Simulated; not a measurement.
# Se4Br4Sb4, PBE: a self-consistent calculation at fixed positions

Program: an electronic-structure code (development build), plane waves with its own PAW datasets. The cell is a crystal's, with a point defect. It was generated, and needn't be a real material.

## Input

Lengths are in Å, energies in eV and positions fractional. Keys for the starting density, mixing and convergence are left out.

```yaml
crystal:
  lattice:
    - [8.072529, 0.020446, -0.026988]
    - [0.024187, 9.740772, 0.029727]
    - [-0.013, 0.012105, 3.963254]
  atoms:
    - { symbol: Se, position: [0.864883, 0.065923, 0.25388] }
    - { symbol: Se, position: [0.177713, 0.937247, 0.704366] }
    - { symbol: Br, position: [0.318946, 0.395141, 0.273555] }
    - { symbol: Se, position: [0.686017, 0.583281, 0.761141] }
    - { symbol: Br, position: [0.513036, 0.840108, 0.268814] }
    - { symbol: Br, position: [0.508429, 0.141005, 0.752658] }
    - { symbol: Se, position: [0.965074, 0.685191, 0.309253] }
    - { symbol: Br, position: [0.984046, 0.343545, 0.748393] }
    - { symbol: Sb, position: [0.118442, 0.150397, 0.268277] }
    - { symbol: Sb, position: [0.846397, 0.843596, 0.727955] }
    - { symbol: Sb, position: [0.621725, 0.366116, 0.197819] }
    - { symbol: Sb, position: [0.407254, 0.613443, 0.827096] }
kpoints:
  mp_grid: { grid: [3, 2, 5], shift: [0.0, 0.5, 0.5] }
magnetization:
  spin_polarized: false
scf:
  occupations: { method: fermi_dirac }
  lower_state_search: "off"
hamiltonian:
  pseudopotentials: { kind: paw }
  xc: pbe
basis:
  ecutwfc: 420
```

## Result

- Free energy: -58946.0185 eV per cell, -4912.1682 eV per atom (its zero depends on the PAW datasets)
- Energy extrapolated to zero smearing: -58945.9789 eV per cell
- Valence electrons: 152
- k-points at the start of the run: 15
- Spin: not polarised

Electrons near each atom are the smooth valence density's integral over a sphere (radii in Å: Se 1.40, Br 1.40, Sb 1.40). The spheres may overlap, only waves up to 11 Å⁻¹ are summed, and the values aren't ionic charges.

| Atom | Electrons |
|---|---|
| Se 1 | 15.29 |
| Se 2 | 14.86 |
| Br 3 | 6.17 |
| Se 4 | 15.18 |
| Br 5 | 5.99 |
| Br 6 | 5.98 |
| Se 7 | 15.00 |
| Br 8 | 6.06 |
| Sb 9 | 13.22 |
| Sb 10 | 12.99 |
| Sb 11 | 12.88 |
| Sb 12 | 13.07 |

Long-wave Fourier components of the smooth valence density, as its integral over the cell times exp(-iG·r), in electrons:

| h k l | d, Å | Re | Im |
|---|---|---|---|
| 0 1 0 | 9.741 | 3.94 | 11.7 |
| 1 0 0 | 8.072 | 13.3 | 14.7 |
| 1 1 0 | 6.231 | 22.2 | -7.04 |
| 1 -1 0 | 6.200 | 37.2 | -13.8 |
| 0 2 0 | 4.870 | 4.56 | -13.4 |
| 1 2 0 | 4.179 | -3.92 | -6.93 |
| 1 -2 0 | 4.161 | -8.30 | 3.27 |
| 2 0 0 | 4.036 | 5.02 | 0.29 |
| 0 0 1 | 3.963 | -2.97 | -0.29 |
| 2 1 0 | 3.735 | -25.1 | 4.44 |
| 2 -1 0 | 3.722 | 13.0 | 2.61 |
| 0 1 1 | 3.679 | -36.7 | -10.4 |
| 0 1 -1 | 3.663 | 18.0 | 1.46 |
| 1 0 -1 | 3.567 | -17.3 | 18.0 |

This state isn't known to be the ground state.
